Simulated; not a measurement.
# I2, a composed functional: a self-consistent calculation at fixed positions

Program: an electronic-structure code (development build), plane waves with its own PAW datasets. The system is an isolated atom, molecule or cluster in a periodic box.

## Input

Lengths are in Å, energies in eV and positions fractional. Keys for the starting density, mixing and convergence are left out.

```yaml
crystal:
  lattice:
    - [11.3375, 0.0, 0.0]
    - [0.0, 11.132039, 0.0]
    - [0.0, 0.0, 12.684997]
  atoms:
    - { symbol: I, position: [0.434371, 0.643207, 0.125236] }
    - { symbol: I, position: [0.322095, 0.76982, 0.338683] }
kpoints:
  mp_grid: { grid: [1, 1, 1], shift: [0.0, 0.0, 0.0] }
magnetization:
  spin_polarized: false
scf:
  occupations: { method: fermi_dirac, width: 0.1317 }
  lower_state_search: "off"
hamiltonian:
  pseudopotentials: { kind: paw }
  xc: { exchange: r2scan, correlation: pbesol }
basis:
  ecutwfc: 500
```

## Result

- Free energy: -15073.9943 eV per cell, -7536.9972 eV per atom (its zero depends on the PAW datasets)
- Energy extrapolated to zero smearing: -15073.9369 eV per cell
- Valence electrons: 34
- k-points at the start of the run: 1
- Spin: not polarised

Electrons near each atom are the smooth valence density's integral over a sphere (radii in Å: I 1.40). The spheres may overlap, only waves up to 11 Å⁻¹ are summed, and the values aren't ionic charges.

| Atom | Electrons |
|---|---|
| I 1 | 14.87 |
| I 2 | 14.87 |

Long-wave Fourier components of the smooth valence density, as its integral over the cell times exp(-iG·r), in electrons:

| h k l | d, Å | Re | Im |
|---|---|---|---|
| 0 0 1 | 12.685 | 2.92 | -25.6 |
| 1 0 0 | 11.338 | -22.0 | -21.1 |
| 0 1 0 | 11.132 | -8.08 | 28.8 |
| 1 0 1 | 8.453 | -22.9 | 19.0 |
| 1 0 -1 | 8.453 | 10.0 | -13.1 |
| 0 1 1 | 8.367 | 14.1 | 5.75 |
| 0 1 -1 | 8.367 | -29.8 | -4.80 |
| 1 1 0 | 7.943 | 26.7 | -15.7 |
| 1 -1 0 | 7.943 | -10.8 | 20.1 |
| 1 1 1 | 6.732 | -9.25 | -20.7 |
| 1 1 -1 | 6.732 | 14.7 | 19.5 |
| 1 -1 1 | 6.732 | 24.6 | 17.0 |
| 1 -1 -1 | 6.732 | -4.30 | -1.71 |
| 0 0 2 | 6.343 | -6.71 | -1.55 |

This state isn't known to be the ground state.
